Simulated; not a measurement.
# Ba3In2Br2S5, r2SCAN: a self-consistent calculation at fixed positions

Program: an electronic-structure code (development build), plane waves with its own PAW datasets. The cell is a known structure type with other elements put in, at an estimated volume. It was generated, and needn't be a real material.

## Input

Lengths are in Å, energies in eV and positions fractional. Keys for the starting density, mixing and convergence are left out.

```yaml
crystal:
  lattice:
    - [0.0, 4.558542, 0.0]
    - [4.558542, 0.0, 0.0]
    - [2.279271, 2.279271, -13.851127]
  atoms:
    - { symbol: Ba, position: [0.5, 0.5, 0.0] }
    - { symbol: Ba, position: [0.3448, 0.3448, 0.3104] }
    - { symbol: Ba, position: [0.6552, 0.6552, 0.6896] }
    - { symbol: In, position: [0.0794, 0.0794, 0.8412] }
    - { symbol: In, position: [0.9206, 0.9206, 0.1588] }
    - { symbol: Br, position: [0.2048, 0.2048, 0.5904] }
    - { symbol: Br, position: [0.7952, 0.7952, 0.4096] }
    - { symbol: S, position: [0.5896, 0.0896, 0.8208] }
    - { symbol: S, position: [0.0896, 0.5896, 0.8208] }
    - { symbol: S, position: [0.4104, 0.9104, 0.1792] }
    - { symbol: S, position: [0.9104, 0.4104, 0.1792] }
    - { symbol: S, position: [0.0, 0.0, 0.0] }
kpoints:
  mp_grid: { grid: [4, 4, 2], shift: [0.5, 0.5, 0.5] }
magnetization:
  spin_polarized: false
scf:
  occupations: { method: fermi_dirac }
  lower_state_search: "off"
hamiltonian:
  pseudopotentials: { kind: paw }
  xc: r2scan
basis:
  ecutwfc: 500
```

## Result

- Free energy: -39246.8056 eV per cell, -3270.5671 eV per atom (its zero depends on the PAW datasets)
- Energy extrapolated to zero smearing: -39246.8053 eV per cell
- Valence electrons: 100
- k-points at the start of the run: 10
- Spin: not polarised

Electrons near each atom are the smooth valence density's integral over a sphere (radii in Å: Ba 1.40, In 1.40, Br 1.40, S 1.32). The spheres may overlap, only waves up to 11 Å⁻¹ are summed, and the values aren't ionic charges.

| Atom | Electrons |
|---|---|
| Ba 1 | 7.36 |
| Ba 2 | 7.42 |
| Ba 3 | 7.42 |
| In 4 | 12.18 |
| In 5 | 12.18 |
| Br 6 | 6.10 |
| Br 7 | 6.10 |
| S 8 | 5.76 |
| S 9 | 5.76 |
| S 10 | 5.76 |
| S 11 | 5.76 |
| S 12 | 5.84 |

Long-wave Fourier components of the smooth valence density, as its integral over the cell times exp(-iG·r), in electrons:

| h k l | d, Å | Re | Im |
|---|---|---|---|
| 0 0 1 | 13.851 | 20.4 | 0.00 |
| 0 0 2 | 6.926 | -15.8 | 0.00 |
| 0 0 3 | 4.617 | -14.1 | 0.00 |
| 0 1 0 | 4.498 | 11.7 | 0.00 |
| 0 1 1 | 4.498 | 11.7 | 0.00 |
| 1 0 0 | 4.498 | 11.7 | 0.00 |
| 1 0 1 | 4.498 | 11.7 | 0.00 |
| 0 1 2 | 4.088 | 3.78 | 0.00 |
| 0 1 -1 | 4.088 | 3.78 | 0.00 |
| 1 0 2 | 4.088 | 3.78 | 0.00 |
| 1 0 -1 | 4.088 | 3.78 | 0.00 |
| 0 1 3 | 3.520 | -8.35 | 0.00 |
| 0 1 -2 | 3.520 | -8.35 | 0.00 |
| 1 0 3 | 3.520 | -8.35 | 0.00 |

This state isn't known to be the ground state.
